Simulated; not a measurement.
# PdI, PBE: a self-consistent calculation at fixed positions

Program: an electronic-structure code (development build), plane waves with its own PAW datasets. The cell is a known structure type with other elements put in, at an estimated volume. It was generated, and needn't be a real material.

## Input

Lengths are in Å, energies in eV and positions fractional. Keys for the starting density, mixing and convergence are left out.

```yaml
crystal:
  lattice:
    - [0.0, 3.120535, 3.120535]
    - [3.120535, 0.0, 3.120535]
    - [3.120535, 3.120535, 0.0]
  atoms:
    - { symbol: Pd, position: [0.25, 0.25, 0.25] }
    - { symbol: I, position: [0.0, 0.0, 0.0] }
kpoints:
  mp_grid: { grid: [5, 5, 5], shift: [0.0, 0.0, 0.0] }
magnetization:
  spin_polarized: false
scf:
  occupations: { method: fermi_dirac }
  lower_state_search: "off"
hamiltonian:
  pseudopotentials: { kind: paw }
  xc: pbe
basis:
  ecutwfc: 420
```

## Result

- Free energy: -14485.7490 eV per cell, -7242.8745 eV per atom (its zero depends on the PAW datasets)
- Energy extrapolated to zero smearing: -14485.7164 eV per cell
- Valence electrons: 35
- k-points at the start of the run: 10
- Spin: not polarised

Electrons near each atom are the smooth valence density's integral over a sphere (radii in Å: Pd 1.40, I 1.40). The spheres may overlap, only waves up to 11 Å⁻¹ are summed, and the values aren't ionic charges.

| Atom | Electrons |
|---|---|
| Pd 1 | 17.23 |
| I 2 | 15.11 |

Long-wave Fourier components of the smooth valence density, as its integral over the cell times exp(-iG·r), in electrons:

| h k l | d, Å | Re | Im |
|---|---|---|---|
| 1 1 1 | 3.603 | 11.5 | 13.2 |
| 0 0 1 | 3.603 | 11.5 | -13.2 |
| 0 1 0 | 3.603 | 11.5 | -13.2 |
| 1 0 0 | 3.603 | 11.5 | -13.2 |
| 0 1 1 | 3.120 | -1.61 | 0.00 |
| 1 0 1 | 3.120 | -1.61 | 0.00 |
| 1 1 0 | 3.120 | -1.61 | 0.00 |
| 1 2 1 | 2.207 | 15.9 | 0.00 |
| 2 1 1 | 2.207 | 15.9 | 0.00 |
| 0 1 -1 | 2.207 | 15.9 | 0.00 |
| 1 0 -1 | 2.207 | 15.9 | 0.00 |
| 1 1 2 | 2.207 | 15.9 | 0.00 |
| 1 -1 0 | 2.207 | 15.9 | 0.00 |
| 0 1 2 | 1.882 | 5.95 | 6.74 |

This state isn't known to be the ground state.
